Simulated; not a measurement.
# GeAs, PBE: a self-consistent calculation at fixed positions

Program: an electronic-structure code (development build), plane waves with its own PAW datasets. The cell is a known structure type with other elements put in, at an estimated volume. It was generated, and needn't be a real material.

## Input

Lengths are in Å, energies in eV and positions fractional. Keys for the starting density, mixing and convergence are left out.

```yaml
crystal:
  lattice:
    - [0.0, 2.721006, 2.721006]
    - [2.721006, 0.0, 2.721006]
    - [2.721006, 2.721006, 0.0]
  atoms:
    - { symbol: Ge, position: [0.0, 0.0, 0.0] }
    - { symbol: As, position: [0.5, 0.5, 0.5] }
kpoints:
  mp_grid: { grid: [6, 6, 6], shift: [0.0, 0.0, 0.0] }
magnetization:
  spin_polarized: false
scf:
  occupations: { method: fermi_dirac }
  lower_state_search: "off"
hamiltonian:
  pseudopotentials: { kind: paw }
  xc: pbe
basis:
  ecutwfc: 420
```

## Result

- Free energy: -9150.9378 eV per cell, -4575.4689 eV per atom (its zero depends on the PAW datasets)
- Energy extrapolated to zero smearing: -9150.9246 eV per cell
- Valence electrons: 29
- k-points at the start of the run: 16
- Spin: not polarised

Electrons near each atom are the smooth valence density's integral over a sphere (radii in Å: Ge 1.40, As 1.40). The spheres may overlap, only waves up to 11 Å⁻¹ are summed, and the values aren't ionic charges.

| Atom | Electrons |
|---|---|
| Ge 1 | 12.77 |
| As 2 | 14.06 |

Long-wave Fourier components of the smooth valence density, as the integral over the cell of the density times exp(-iG·r), in electrons:

| h k l | d, Å | Re | Im |
|---|---|---|---|
| 0 0 1 | 3.142 | -0.47 | 0.00 |
| 0 1 0 | 3.142 | -0.47 | 0.00 |
| 1 0 0 | 3.142 | -0.47 | 0.00 |
| 1 1 1 | 3.142 | -0.47 | 0.00 |
| 0 1 1 | 2.721 | 18.4 | 0.00 |
| 1 0 1 | 2.721 | 18.4 | 0.00 |
| 1 1 0 | 2.721 | 18.4 | 0.00 |
| 0 1 -1 | 1.924 | 13.9 | 0.00 |
| 1 0 -1 | 1.924 | 13.9 | 0.00 |
| 1 1 2 | 1.924 | 13.9 | 0.00 |
| 1 2 1 | 1.924 | 13.9 | 0.00 |
| 1 -1 0 | 1.924 | 13.9 | 0.00 |
| 2 1 1 | 1.924 | 13.9 | 0.00 |
| 0 1 2 | 1.641 | 0.44 | 0.00 |

This state isn't known to be the ground state.
